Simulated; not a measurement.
# Cl, r2SCANh: a self-consistent calculation at fixed positions

Program: an electronic-structure code (development build), plane waves with its own PAW datasets. The system is an isolated atom, molecule or cluster in a periodic box.

## Input

Lengths are in Å, energies in eV and positions fractional. Keys for the starting density, mixing and convergence are left out.

```yaml
crystal:
  lattice:
    - [9.508069, 0.0, 0.0]
    - [0.0, 10.020309, 0.0]
    - [0.0, 0.0, 10.228516]
  atoms:
    - { symbol: Cl, position: [0.5, 0.5, 0.5], spin: 1.0 }
kpoints:
  mp_grid: { grid: [1, 1, 1], shift: [0, 0, 0] }
magnetization:
  spin_polarized: true
scf:
  occupations: { method: fermi_dirac }
hamiltonian:
  pseudopotentials: { kind: paw }
  xc: r2scanh
basis:
  ecutwfc: 500
```

## Result

- Free energy: -1082.1843 eV per cell, -1082.1843 eV per atom (its zero depends on the PAW datasets)
- Energy extrapolated to zero smearing: -1082.1843 eV per cell
- Valence electrons: 7
- k-points at the start of the run: 1
- Spin: collinear
- Total spin moment of the cell: about 1.0 μB

Electrons near each atom are the smooth valence density's integral over a sphere (radii in Å: Cl 1.28). The spheres may overlap, only waves up to 11 Å⁻¹ are summed, and the values aren't ionic charges. The spin moments are the program's own, from other spheres that don't overlap.

| Atom | Electrons | Spin moment, μB |
|---|---|---|
| Cl 1 | 5.83 | 1.00 |

Long-wave Fourier components of the smooth valence density, as its integral over the cell times exp(-iG·r), in electrons:

| h k l | d, Å | Re | Im |
|---|---|---|---|
| 0 0 1 | 10.229 | -6.54 | 0.00 |
| 0 1 0 | 10.020 | -6.60 | 0.00 |
| 1 0 0 | 9.508 | -6.47 | 0.00 |
| 0 1 1 | 7.158 | 6.16 | 0.00 |
| 0 1 -1 | 7.158 | 6.16 | 0.00 |
| 1 0 1 | 6.964 | 6.04 | 0.00 |
| 1 0 -1 | 6.964 | 6.04 | 0.00 |
| 1 1 0 | 6.897 | 6.10 | 0.00 |
| 1 -1 0 | 6.897 | 6.10 | 0.00 |
| 1 1 1 | 5.719 | -5.70 | 0.00 |
| 1 1 -1 | 5.719 | -5.70 | 0.00 |
| 1 -1 1 | 5.719 | -5.70 | 0.00 |
| 1 -1 -1 | 5.719 | -5.70 | 0.00 |
| 0 0 2 | 5.114 | 5.34 | 0.00 |

This state isn't known to be the ground state.
